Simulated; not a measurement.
# NC3OSiH11, r2SCAN: a self-consistent calculation at fixed positions

Program: an electronic-structure code (development build), plane waves with its own PAW datasets. The system is an isolated atom, molecule or cluster in a periodic box.

## Input

Lengths are in Å, energies in eV and positions fractional. Keys for the starting density, mixing and convergence are left out.

```yaml
crystal:
  lattice:
    - [11.60221, 0.0, 0.0]
    - [0.0, 11.92574, 0.0]
    - [0.0, 0.0, 14.246273]
  atoms:
    - { symbol: "N", position: [0.512844016, 0.51021196, 0.334775662] }
    - { symbol: C, position: [0.390278672, 0.481695031, 0.326295231] }
    - { symbol: C, position: [0.524477295, 0.5978825, 0.403759269] }
    - { symbol: O, position: [0.582355931, 0.558777087, 0.487859375] }
    - { symbol: C, position: [0.500991869, 0.491411637, 0.537916295] }
    - { symbol: Si, position: [0.56712249, 0.440816503, 0.650520076] }
    - { symbol: H, position: [0.551769878, 0.439659967, 0.36252263] }
    - { symbol: H, position: [0.380720974, 0.412481034, 0.280430283] }
    - { symbol: H, position: [0.344338387, 0.551088361, 0.297582364] }
    - { symbol: H, position: [0.35379365, 0.461898581, 0.393882658] }
    - { symbol: H, position: [0.44093218, 0.632696548, 0.423273351] }
    - { symbol: H, position: [0.576550174, 0.665003083, 0.37566969] }
    - { symbol: H, position: [0.47907214, 0.418721345, 0.49488216] }
    - { symbol: H, position: [0.423307377, 0.537594715, 0.553962595] }
    - { symbol: H, position: [0.617058454, 0.334996917, 0.635314584] }
    - { symbol: H, position: [0.655661613, 0.517331488, 0.677045645] }
    - { symbol: H, position: [0.484540656, 0.4348769, 0.719569717] }
kpoints:
  mp_grid: { grid: [1, 1, 1], shift: [0.0, 0.0, 0.0] }
magnetization:
  spin_polarized: false
scf:
  occupations: { method: fixed }
  lower_state_search: "off"
hamiltonian:
  pseudopotentials: { kind: paw }
  xc: r2scan
basis:
  ecutwfc: 500
```

## Result

- Free energy: -2522.2280 eV per cell, -148.3664 eV per atom (its zero depends on the PAW datasets)
- Valence electrons: 38
- k-points at the start of the run: 1
- Spin: not polarised

Electrons near each atom are the smooth valence density's integral over a sphere (radii in Å: N 1.02, C 1.06, O 0.95, Si 1.40, H 0.66). The spheres may overlap, only waves up to 11 Å⁻¹ are summed, and the values aren't ionic charges.

| Atom | Electrons |
|---|---|
| N 1 | 5.52 |
| C 2 | 4.79 |
| C 3 | 4.87 |
| O 4 | 5.94 |
| C 5 | 4.69 |
| Si 6 | 4.42 |
| H 7 | 0.95 |
| H 8 | 0.93 |
| H 9 | 0.92 |
| H 10 | 0.91 |
| H 11 | 0.90 |
| H 12 | 0.91 |
| H 13 | 0.89 |
| H 14 | 0.90 |
| H 15 | 0.78 |
| H 16 | 0.77 |
| H 17 | 0.80 |

Long-wave Fourier components of the smooth valence density, as its integral over the cell times exp(-iG·r), in electrons:

| h k l | d, Å | Re | Im |
|---|---|---|---|
| 0 0 1 | 14.246 | -26.0 | -7.88 |
| 0 1 0 | 11.926 | -33.6 | 2.13 |
| 1 0 0 | 11.602 | -32.5 | 2.11 |
| 0 1 1 | 9.145 | 26.3 | 4.40 |
| 0 1 -1 | 9.145 | 19.4 | -10.2 |
| 1 0 1 | 8.996 | 17.7 | 3.90 |
| 1 0 -1 | 8.996 | 27.4 | -9.62 |
| 1 1 0 | 8.316 | 27.7 | -3.50 |
| 1 -1 0 | 8.316 | 29.7 | 0.80 |
| 1 1 1 | 7.182 | -17.8 | 0.23 |
| 1 1 -1 | 7.182 | -20.1 | 9.66 |
| 1 -1 1 | 7.182 | -13.3 | -8.20 |
| 1 -1 -1 | 7.182 | -28.3 | 7.21 |
| 0 0 2 | 7.123 | 3.78 | 8.28 |

This state isn't known to be the ground state.
